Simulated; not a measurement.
# VPbO3, PBEsol with spin-orbit coupling: a self-consistent calculation at fixed positions

Program: an electronic-structure code (development build), plane waves with its own PAW datasets. The cell is a known structure type with other elements put in, at an estimated volume. It was generated, and needn't be a real material.

## Input

Lengths are in Å, energies in eV and positions fractional. Keys for the starting density, mixing and convergence are left out.

```yaml
crystal:
  lattice:
    - [3.9215653, 0.0, 0.0]
    - [0.0, 3.9215653, 0.0]
    - [0.0, 0.0, 4.1736338]
  atoms:
    - { symbol: V, position: [0.0, 0.0, 0.0337], spin: 2, spin_axis: [1.0, 0.0, 0.0] }
    - { symbol: Pb, position: [0.5, 0.5, 0.5] }
    - { symbol: O, position: [0.0, 0.0, 0.6088] }
    - { symbol: O, position: [0.5, 0.0, 0.1123] }
    - { symbol: O, position: [0.0, 0.5, 0.1123] }
kpoints:
  mp_grid: { grid: [5, 5, 4], shift: [0.0, 0.0, 0.5] }
magnetization:
  noncollinear: true
  spin_orbit: true
scf:
  occupations: { method: cold, width: 0.2183 }
hamiltonian:
  pseudopotentials: { kind: paw_fr }
  xc: pbesol
basis:
  ecutwfc: 420
```

## Result

- Free energy: -16362.0810 eV per cell, -3272.4162 eV per atom (its zero depends on the PAW datasets)
- Energy extrapolated to zero smearing: -16362.0746 eV per cell
- Valence electrons: 45
- k-points at the start of the run: 30
- Spin: spinor wavefunctions
- Total spin moment of the cell: about (1.0, 0.0, 0.0) μB

Electrons near each atom are the smooth valence density's integral over a sphere (radii in Å: V 1.40, Pb 1.40, O 0.95). The spheres may overlap, only waves up to 11 Å⁻¹ are summed, and the values aren't ionic charges. The spin moments are the program's own, under a smooth weight round each atom that overlaps its neighbours', so an atom can show some of a neighbour's spin and they needn't add up to the total.

| Atom | Electrons | Spin moment (x, y, z), μB |
|---|---|---|
| V 1 | 13.09 | 0.86, 0.00, 0.00 |
| Pb 2 | 11.83 | 0.01, 0.00, 0.00 |
| O 3 | 5.62 | 0.06, 0.00, 0.00 |
| O 4 | 5.63 | 0.08, 0.00, 0.00 |
| O 5 | 5.63 | 0.08, 0.00, 0.00 |

Long-wave Fourier components of the smooth valence density, as its integral over the cell times exp(-iG·r), in electrons:

| h k l | d, Å | Re | Im |
|---|---|---|---|
| 0 0 1 | 4.174 | 3.89 | -5.48 |
| 0 1 0 | 3.922 | 5.34 | 0.00 |
| 1 0 0 | 3.922 | 5.34 | 0.00 |
| 0 1 1 | 2.858 | 11.5 | 1.07 |
| 0 1 -1 | 2.858 | 11.5 | -1.07 |
| 1 0 1 | 2.858 | 11.5 | 1.07 |
| 1 0 -1 | 2.858 | 11.5 | -1.07 |
| 1 1 0 | 2.773 | 10.3 | 0.00 |
| 1 -1 0 | 2.773 | 10.3 | 0.00 |
| 1 1 1 | 2.310 | -7.16 | 5.58 |
| 1 1 -1 | 2.310 | -7.16 | -5.58 |
| 1 -1 1 | 2.310 | -7.16 | 5.58 |
| 1 -1 -1 | 2.310 | -7.16 | -5.58 |
| 0 0 2 | 2.087 | 11.7 | -11.9 |

This state isn't known to be the ground state.
